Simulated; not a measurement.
# Sc4Ga4Mg2C, PBE: a self-consistent calculation at fixed positions

Program: an electronic-structure code (development build), plane waves with its own PAW datasets. The cell is a crystal's, with a point defect. It was generated, and needn't be a real material.

## Input

Lengths are in Å, energies in eV and positions fractional. Keys for the starting density, mixing and convergence are left out.

```yaml
crystal:
  lattice:
    - [7.127059, -0.151869, 0.015573]
    - [-0.151869, 6.88232, -0.126649]
    - [0.008521, -0.069301, 4.113764]
  atoms:
    - { symbol: Sc, position: [0.187539, 0.667, 0.514153] }
    - { symbol: Sc, position: [0.321001, 0.169891, 0.515569] }
    - { symbol: Sc, position: [0.829982, 0.325815, 0.503323] }
    - { symbol: Sc, position: [0.678164, 0.839187, 0.50383] }
    - { symbol: Ga, position: [0.387614, 0.872441, 0.0149] }
    - { symbol: Ga, position: [0.134487, 0.384114, 0.969743] }
    - { symbol: Ga, position: [0.628041, 0.120839, 0.997853] }
    - { symbol: Ga, position: [0.864892, 0.637674, 0.009355] }
    - { symbol: Mg, position: [0.00642, 0.986138, 0.00591] }
    - { symbol: Mg, position: [0.514536, 0.49601, 0.006938] }
    - { symbol: C, position: [0.437807, 0.45739, 0.509747] }
kpoints:
  mp_grid: { grid: [3, 3, 5], shift: [0.0, 0.0, 0.0] }
magnetization:
  spin_polarized: false
scf:
  occupations: { method: fermi_dirac }
  lower_state_search: "off"
hamiltonian:
  pseudopotentials: { kind: paw }
  xc: pbe
basis:
  ecutwfc: 420
```

## Result

- Free energy: -27777.0909 eV per cell, -2525.1901 eV per atom (its zero depends on the PAW datasets)
- Energy extrapolated to zero smearing: -27776.9734 eV per cell
- Valence electrons: 120
- k-points at the start of the run: 23
- Spin: not polarised

Electrons near each atom are the smooth valence density's integral over a sphere (radii in Å: Sc 1.40, Ga 1.40, Mg 1.40, C 1.06). The spheres may overlap, only waves up to 11 Å⁻¹ are summed, and the values aren't ionic charges.

| Atom | Electrons |
|---|---|
| Sc 1 | 9.56 |
| Sc 2 | 9.69 |
| Sc 3 | 9.43 |
| Sc 4 | 9.48 |
| Ga 5 | 12.24 |
| Ga 6 | 12.11 |
| Ga 7 | 12.23 |
| Ga 8 | 12.20 |
| Mg 9 | 9.03 |
| Mg 10 | 9.37 |
| C 11 | 3.61 |

Long-wave Fourier components of the smooth valence density, as its integral over the cell times exp(-iG·r), in electrons:

| h k l | d, Å | Re | Im |
|---|---|---|---|
| 1 0 0 | 7.122 | -5.03 | -0.54 |
| 0 1 0 | 6.874 | -2.71 | 0.63 |
| 1 -1 0 | 5.057 | -8.08 | 1.65 |
| 1 1 0 | 4.843 | -10.4 | 3.54 |
| 0 0 1 | 4.112 | 23.3 | 1.92 |
| 0 1 -1 | 3.585 | 0.10 | 4.62 |
| 1 0 1 | 3.566 | 3.49 | 4.08 |
| 2 0 0 | 3.561 | -2.05 | 0.86 |
| 1 0 -1 | 3.556 | -0.88 | 1.46 |
| 0 1 1 | 3.475 | 5.19 | 1.29 |
| 0 2 0 | 3.437 | 2.64 | 3.16 |
| 1 -1 1 | 3.235 | -1.67 | -2.16 |
| 2 -1 0 | 3.219 | 8.56 | -1.36 |
| 1 1 -1 | 3.170 | 0.46 | 1.40 |

This state isn't known to be the ground state.
